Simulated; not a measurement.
# Na2CdPbIr2H2I2, PBE: a self-consistent calculation at fixed positions

Program: an electronic-structure code (development build), plane waves with its own PAW datasets. The cell is a stack of two films. It was generated, and needn't be a real material.

## Input

Lengths are in Å, energies in eV and positions fractional. Keys for the starting density, mixing and convergence are left out.

```yaml
crystal:
  lattice:
    - [7.289596, -0.042598, 0.03646]
    - [0.028174, -4.911525, 0.019953]
    - [0.038835, -0.032133, 7.864915]
  atoms:
    - { symbol: Na, position: [0.259927, 0.394092, 0.190049] }
    - { symbol: Cd, position: [0.508585, 0.918557, 0.19858] }
    - { symbol: Pb, position: [0.758963, 0.411049, 0.205435] }
    - { symbol: Na, position: [0.001748, 0.914917, 0.186364] }
    - { symbol: Ir, position: [0.261866, 0.400494, 0.802614] }
    - { symbol: Ir, position: [0.864801, 0.871509, 0.614226] }
    - { symbol: H, position: [0.081664, 0.870271, 0.819857] }
    - { symbol: H, position: [0.089627, 0.390238, 0.573404] }
    - { symbol: I, position: [0.75052, 0.380702, 0.831271] }
    - { symbol: I, position: [0.383933, 0.857952, 0.567756] }
kpoints:
  mp_grid: { grid: [3, 4, 3], shift: [0.5, 0.5, 0.0] }
magnetization:
  spin_polarized: false
scf:
  occupations: { method: fermi_dirac }
  lower_state_search: "off"
hamiltonian:
  pseudopotentials: { kind: paw }
  xc: pbe
basis:
  ecutwfc: 420
```

## Result

- Free energy: -62051.7365 eV per cell, -6205.1737 eV per atom (its zero depends on the PAW datasets)
- Energy extrapolated to zero smearing: -62051.5637 eV per cell
- Valence electrons: 122
- k-points at the start of the run: 18
- Spin: not polarised

Electrons near each atom are the smooth valence density's integral over a sphere (radii in Å: Na 1.40, Cd 1.40, Pb 1.40, Ir 1.40, H 0.66, I 1.40). The spheres may overlap, only waves up to 11 Å⁻¹ are summed, and the values aren't ionic charges.

| Atom | Electrons |
|---|---|
| Na 1 | 8.27 |
| Cd 2 | 18.66 |
| Pb 3 | 12.01 |
| Na 4 | 8.25 |
| Ir 5 | 15.38 |
| Ir 6 | 15.37 |
| H 7 | 0.47 |
| H 8 | 0.48 |
| I 9 | 14.95 |
| I 10 | 14.94 |

Long-wave Fourier components of the smooth valence density, as its integral over the cell times exp(-iG·r), in electrons:

| h k l | d, Å | Re | Im |
|---|---|---|---|
| 0 0 1 | 7.864 | 2.02 | 1.16 |
| 1 0 0 | 7.289 | -10.7 | 5.27 |
| 1 0 1 | 5.372 | 2.25 | 14.4 |
| 1 0 -1 | 5.320 | -3.47 | -7.52 |
| 0 1 0 | 4.911 | 3.10 | 5.08 |
| 0 1 1 | 4.181 | -12.7 | -35.3 |
| 0 1 -1 | 4.151 | -24.2 | -6.74 |
| 1 1 0 | 4.095 | -5.99 | -4.00 |
| 1 -1 0 | 4.051 | -8.02 | 5.36 |
| 0 0 2 | 3.932 | -37.1 | -28.0 |
| 1 1 1 | 3.650 | -9.22 | 8.14 |
| 2 0 0 | 3.644 | -16.4 | 23.8 |
| 1 1 -1 | 3.614 | 10.8 | -7.41 |
| 1 -1 -1 | 3.603 | -1.29 | -13.2 |

This state isn't known to be the ground state.
